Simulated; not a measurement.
# Mn2Ti4O8, RPBE: a self-consistent calculation at fixed positions

Program: an electronic-structure code (development build), plane waves with its own PAW datasets. The cell is a known structure type with other elements put in, at an estimated volume. It was generated, and needn't be a real material.

## Input

Lengths are in Å, energies in eV and positions fractional. Keys for the starting density, mixing and convergence are left out.

```yaml
crystal:
  lattice:
    - [0.0, 4.06853883, 4.06853883]
    - [4.06853883, 0.0, 4.06853883]
    - [4.06853883, 4.06853883, 0.0]
  atoms:
    - { symbol: Mn, position: [0.0, 0.0, 0.0] }
    - { symbol: Mn, position: [0.25, 0.25, 0.25] }
    - { symbol: Ti, position: [0.625, 0.625, 0.625] }
    - { symbol: Ti, position: [0.125, 0.625, 0.625] }
    - { symbol: Ti, position: [0.625, 0.625, 0.125] }
    - { symbol: Ti, position: [0.625, 0.125, 0.625] }
    - { symbol: O, position: [0.375, 0.375, 0.375] }
    - { symbol: O, position: [0.375, 0.875, 0.875] }
    - { symbol: O, position: [0.375, 0.375, 0.875] }
    - { symbol: O, position: [0.875, 0.375, 0.875] }
    - { symbol: O, position: [0.875, 0.375, 0.375] }
    - { symbol: O, position: [0.875, 0.875, 0.875] }
    - { symbol: O, position: [0.375, 0.875, 0.375] }
    - { symbol: O, position: [0.875, 0.875, 0.375] }
kpoints:
  mp_grid: { grid: [4, 4, 4], shift: [0.0, 0.0, 0.0] }
magnetization:
  spin_polarized: false
scf:
  occupations: { method: fermi_dirac }
  lower_state_search: "off"
hamiltonian:
  pseudopotentials: { kind: paw }
  xc: rpbe
basis:
  ecutwfc: 420
```

## Result

- Free energy: -22384.8529 eV per cell, -1598.9181 eV per atom (its zero depends on the PAW datasets)
- Energy extrapolated to zero smearing: -22384.6546 eV per cell
- Valence electrons: 126
- k-points at the start of the run: 8
- Spin: not polarised

Electrons near each atom are the smooth valence density's integral over a sphere (radii in Å: Mn 1.40, Ti 1.40, O 0.95). The spheres may overlap, only waves up to 11 Å⁻¹ are summed, and the values aren't ionic charges.

| Atom | Electrons |
|---|---|
| Mn 1 | 16.58 |
| Mn 2 | 16.58 |
| Ti 3 | 11.83 |
| Ti 4 | 11.83 |
| Ti 5 | 11.83 |
| Ti 6 | 11.83 |
| O 7 | 5.87 |
| O 8 | 5.87 |
| O 9 | 5.87 |
| O 10 | 5.87 |
| O 11 | 5.87 |
| O 12 | 5.87 |
| O 13 | 5.87 |
| O 14 | 5.87 |

Long-wave Fourier components of the smooth valence density, as its integral over the cell times exp(-iG·r), in electrons:

| h k l | d, Å | Re | Im |
|---|---|---|---|
| 0 0 1 | 4.698 | -0.84 | 0.84 |
| 0 1 0 | 4.698 | -0.84 | 0.84 |
| 1 0 0 | 4.698 | -0.84 | 0.84 |
| 1 1 1 | 4.698 | -0.84 | -0.84 |
| 0 1 -1 | 2.877 | 20.3 | 0.00 |
| 1 0 -1 | 2.877 | 20.3 | 0.00 |
| 1 1 2 | 2.877 | 20.3 | 0.00 |
| 1 2 1 | 2.877 | 20.3 | 0.00 |
| 1 -1 0 | 2.877 | 20.3 | 0.00 |
| 2 1 1 | 2.877 | 20.3 | 0.00 |
| 0 1 2 | 2.453 | 17.8 | 17.8 |
| 0 2 1 | 2.453 | 17.8 | 17.8 |
| 1 0 2 | 2.453 | 17.8 | 17.8 |
| 1 1 -1 | 2.453 | 17.8 | -17.8 |

This state isn't known to be the ground state.
